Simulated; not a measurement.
# Sn4Hf4Ca4, r2SCAN with spin-orbit coupling: a self-consistent calculation at fixed positions

Program: an electronic-structure code (development build), plane waves with its own PAW datasets. The cell is a known structure type with other elements put in, at an estimated volume. It was generated, and needn't be a real material.

## Input

Lengths are in Å, energies in eV and positions fractional. Keys for the starting density, mixing and convergence are left out.

```yaml
crystal:
  lattice:
    - [7.574244, 0.0, 0.0]
    - [0.0, 4.658228, 0.0]
    - [0.0, 0.0, 7.858449]
  atoms:
    - { symbol: Sn, position: [0.1973, 0.25, 0.0908] }
    - { symbol: Sn, position: [0.3027, 0.75, 0.5908] }
    - { symbol: Sn, position: [0.6973, 0.25, 0.4092] }
    - { symbol: Sn, position: [0.8027, 0.75, 0.9092] }
    - { symbol: Hf, position: [0.3205, 0.25, 0.4156] }
    - { symbol: Hf, position: [0.1795, 0.75, 0.9156] }
    - { symbol: Hf, position: [0.8205, 0.25, 0.0844] }
    - { symbol: Hf, position: [0.6795, 0.75, 0.5844] }
    - { symbol: Ca, position: [0.9934, 0.25, 0.6914] }
    - { symbol: Ca, position: [0.5066, 0.75, 0.1914] }
    - { symbol: Ca, position: [0.4934, 0.25, 0.8086] }
    - { symbol: Ca, position: [0.0066, 0.75, 0.3086] }
kpoints:
  mp_grid: { grid: [3, 4, 3], shift: [0.0, 0.0, 0.0] }
magnetization:
  noncollinear: true
  spin_orbit: true
scf:
  occupations: { method: fermi_dirac, width: 0.0115 }
hamiltonian:
  pseudopotentials: { kind: paw_fr }
  xc: r2scan
basis:
  ecutwfc: 500
```

## Result

- Free energy: -94227.3747 eV per cell, -7852.2812 eV per atom (its zero depends on the PAW datasets)
- Energy extrapolated to zero smearing: -94227.3712 eV per cell
- Valence electrons: 200
- k-points at the start of the run: 12
- Spin: spinor wavefunctions, with every site's spin moment under 0.01 μB

Electrons near each atom are the smooth valence density's integral over a sphere (radii in Å: Sn 1.40, Hf 1.40, Ca 1.40). The spheres may overlap, only waves up to 11 Å⁻¹ are summed, and the values aren't ionic charges.

| Atom | Electrons |
|---|---|
| Sn 1 | 12.72 |
| Sn 2 | 12.72 |
| Sn 3 | 12.72 |
| Sn 4 | 12.72 |
| Hf 5 | 24.13 |
| Hf 6 | 24.13 |
| Hf 7 | 24.13 |
| Hf 8 | 24.13 |
| Ca 9 | 8.56 |
| Ca 10 | 8.56 |
| Ca 11 | 8.56 |
| Ca 12 | 8.56 |

Long-wave Fourier components of the smooth valence density, as its integral over the cell times exp(-iG·r), in electrons:

| h k l | d, Å | Re | Im |
|---|---|---|---|
| 1 0 1 | 5.454 | 34.6 | 0.00 |
| 1 0 -1 | 5.454 | 34.6 | 0.00 |
| 0 1 1 | 4.007 | -37.3 | 0.00 |
| 0 1 -1 | 4.007 | 37.3 | 0.00 |
| 0 0 2 | 3.929 | 36.2 | 0.00 |
| 2 0 0 | 3.787 | -54.4 | 0.00 |
| 1 1 1 | 3.542 | 29.5 | 0.00 |
| 1 1 -1 | 3.542 | 29.5 | 0.00 |
| 1 -1 1 | 3.542 | -29.5 | 0.00 |
| 1 -1 -1 | 3.542 | -29.5 | 0.00 |
| 1 0 2 | 3.488 | 28.8 | 0.00 |
| 1 0 -2 | 3.488 | -28.8 | 0.00 |
| 2 0 1 | 3.412 | 15.3 | 0.00 |
| 2 0 -1 | 3.412 | -15.3 | 0.00 |

A later search on this cell and these settings reached a lower state, so the state above isn't the ground state.
